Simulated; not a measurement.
# CoSn11O24, r2SCAN +U: a self-consistent calculation at fixed positions

Program: an electronic-structure code (development build), plane waves with its own PAW datasets. The cell is a crystal's, with a point defect. It was generated, and needn't be a real material.

## Input

Lengths are in Å, energies in eV and positions fractional. Keys for the starting density, mixing and convergence are left out.

```yaml
crystal:
  lattice:
    - [4.78549675, 4.78549675, 0.0]
    - [-4.78549675, 4.78549675, 0.0]
    - [0.0, 0.0, 9.47528357]
  atoms:
    - { symbol: Co, position: [0.0, 0.0, 0.0], spin: 5.0 }
    - { symbol: Sn, position: [0.0, 0.0, 0.333333333] }
    - { symbol: Sn, position: [0.0, 0.0, 0.666666667] }
    - { symbol: Sn, position: [0.5, 0.5, 0.0] }
    - { symbol: Sn, position: [0.5, 0.5, 0.333333333] }
    - { symbol: Sn, position: [0.5, 0.5, 0.666666667] }
    - { symbol: Sn, position: [0.5, 0.0, 0.166666667] }
    - { symbol: Sn, position: [0.5, 0.0, 0.5] }
    - { symbol: Sn, position: [0.5, 0.0, 0.833333333] }
    - { symbol: Sn, position: [0.0, 0.5, 0.166666667] }
    - { symbol: Sn, position: [0.0, 0.5, 0.5] }
    - { symbol: Sn, position: [0.0, 0.5, 0.833333333] }
    - { symbol: O, position: [0.303049617, 0.0, 0.0] }
    - { symbol: O, position: [0.304, 0.0, 0.333333333] }
    - { symbol: O, position: [0.304, 0.0, 0.666666667] }
    - { symbol: O, position: [0.804, 0.5, 0.0] }
    - { symbol: O, position: [0.804, 0.5, 0.333333333] }
    - { symbol: O, position: [0.804, 0.5, 0.666666667] }
    - { symbol: O, position: [0.696950383, 0.0, 0.0] }
    - { symbol: O, position: [0.696, 0.0, 0.333333333] }
    - { symbol: O, position: [0.696, 0.0, 0.666666667] }
    - { symbol: O, position: [0.196, 0.5, 0.0] }
    - { symbol: O, position: [0.196, 0.5, 0.333333333] }
    - { symbol: O, position: [0.196, 0.5, 0.666666667] }
    - { symbol: O, position: [0.5, 0.696, 0.166666667] }
    - { symbol: O, position: [0.5, 0.696, 0.5] }
    - { symbol: O, position: [0.5, 0.696, 0.833333333] }
    - { symbol: O, position: [0.0, 0.19538874, 0.166146888] }
    - { symbol: O, position: [0.0, 0.196, 0.5] }
    - { symbol: O, position: [0.0, 0.19538874, 0.833853112] }
    - { symbol: O, position: [0.5, 0.304, 0.166666667] }
    - { symbol: O, position: [0.5, 0.304, 0.5] }
    - { symbol: O, position: [0.5, 0.304, 0.833333333] }
    - { symbol: O, position: [0.0, 0.80461126, 0.166146888] }
    - { symbol: O, position: [0.0, 0.804, 0.5] }
    - { symbol: O, position: [0.0, 0.80461126, 0.833853112] }
kpoints:
  mp_grid: { grid: [3, 3, 2], shift: [0.5, 0.5, 0.5] }
magnetization:
  spin_polarized: true
scf:
  occupations: { method: fermi_dirac }
hamiltonian:
  pseudopotentials: { kind: paw }
  xc: r2scan
  hubbard:
    projectors: all-electron-ortho-atomic
    sites: [{ species: Co, l: d, u_eff: 4.74 }]
basis:
  ecutwfc: 500
```

## Result

- Free energy: -85201.3083 eV per cell, -2366.7030 eV per atom (its zero depends on the PAW datasets)
- Energy extrapolated to zero smearing: -85201.2064 eV per cell
- Valence electrons: 315
- k-points at the start of the run: 4
- Spin: collinear

Electrons near each atom are the smooth valence density's integral over a sphere (radii in Å: Co 1.39, Sn 1.40, O 0.95). The spheres may overlap, only waves up to 11 Å⁻¹ are summed, and the values aren't ionic charges. The spin moments are the program's own, from other spheres that don't overlap.

| Atom | Electrons | Spin moment, μB |
|---|---|---|
| Co 1 | 16.35 | 3.14 |
| Sn 2 | 12.65 | 0.00 |
| Sn 3 | 12.65 | 0.00 |
| Sn 4 | 12.65 | 0.00 |
| Sn 5 | 12.65 | 0.00 |
| Sn 6 | 12.65 | 0.00 |
| Sn 7 | 12.66 | 0.00 |
| Sn 8 | 12.66 | 0.00 |
| Sn 9 | 12.66 | 0.00 |
| Sn 10 | 12.66 | 0.00 |
| Sn 11 | 12.66 | 0.00 |
| Sn 12 | 12.66 | 0.00 |
| O 13 | 5.73 | 0.20 |
| O 14 | 5.81 | 0.01 |
| O 15 | 5.81 | 0.01 |
| O 16 | 5.80 | 0.02 |
| O 17 | 5.81 | 0.01 |
| O 18 | 5.81 | 0.01 |
| O 19 | 5.73 | 0.20 |
| O 20 | 5.81 | 0.01 |
| O 21 | 5.81 | 0.01 |
| O 22 | 5.80 | 0.02 |
| O 23 | 5.81 | 0.01 |
| O 24 | 5.81 | 0.01 |
| O 25 | 5.81 | 0.01 |
| O 26 | 5.81 | 0.00 |
| O 27 | 5.81 | 0.01 |
| O 28 | 5.73 | 0.17 |
| O 29 | 5.81 | 0.00 |
| O 30 | 5.73 | 0.17 |
| O 31 | 5.81 | 0.01 |
| O 32 | 5.81 | 0.00 |
| O 33 | 5.81 | 0.01 |
| O 34 | 5.73 | 0.17 |
| O 35 | 5.81 | 0.00 |
| O 36 | 5.73 | 0.17 |

Eigenvalues of the Hubbard occupation matrices (spin up; spin down):

- Co 1 3d: 0.99 0.99 1.00 1.00 1.00; 0.09 0.10 0.21 0.39 1.00

Long-wave Fourier components of the smooth valence density, as its integral over the cell times exp(-iG·r), in electrons:

| h k l | d, Å | Re | Im |
|---|---|---|---|
| 0 0 1 | 9.475 | 3.39 | 0.00 |
| 0 1 0 | 6.768 | 3.60 | 0.00 |
| 1 0 0 | 6.768 | 3.65 | 0.00 |
| 0 1 1 | 5.507 | 3.72 | 0.00 |
| 0 1 -1 | 5.507 | 3.72 | 0.00 |
| 1 0 1 | 5.507 | 3.84 | 0.00 |
| 1 0 -1 | 5.507 | 3.84 | 0.00 |
| 1 1 0 | 4.785 | 3.96 | 0.00 |
| 1 -1 0 | 4.785 | 3.96 | 0.00 |
| 0 0 2 | 4.738 | 3.94 | 0.00 |
| 1 1 1 | 4.272 | 4.04 | 0.00 |
| 1 1 -1 | 4.272 | 4.04 | 0.00 |
| 1 -1 1 | 4.272 | 4.04 | 0.00 |
| 1 -1 -1 | 4.272 | 4.04 | 0.00 |

This state isn't known to be the ground state.
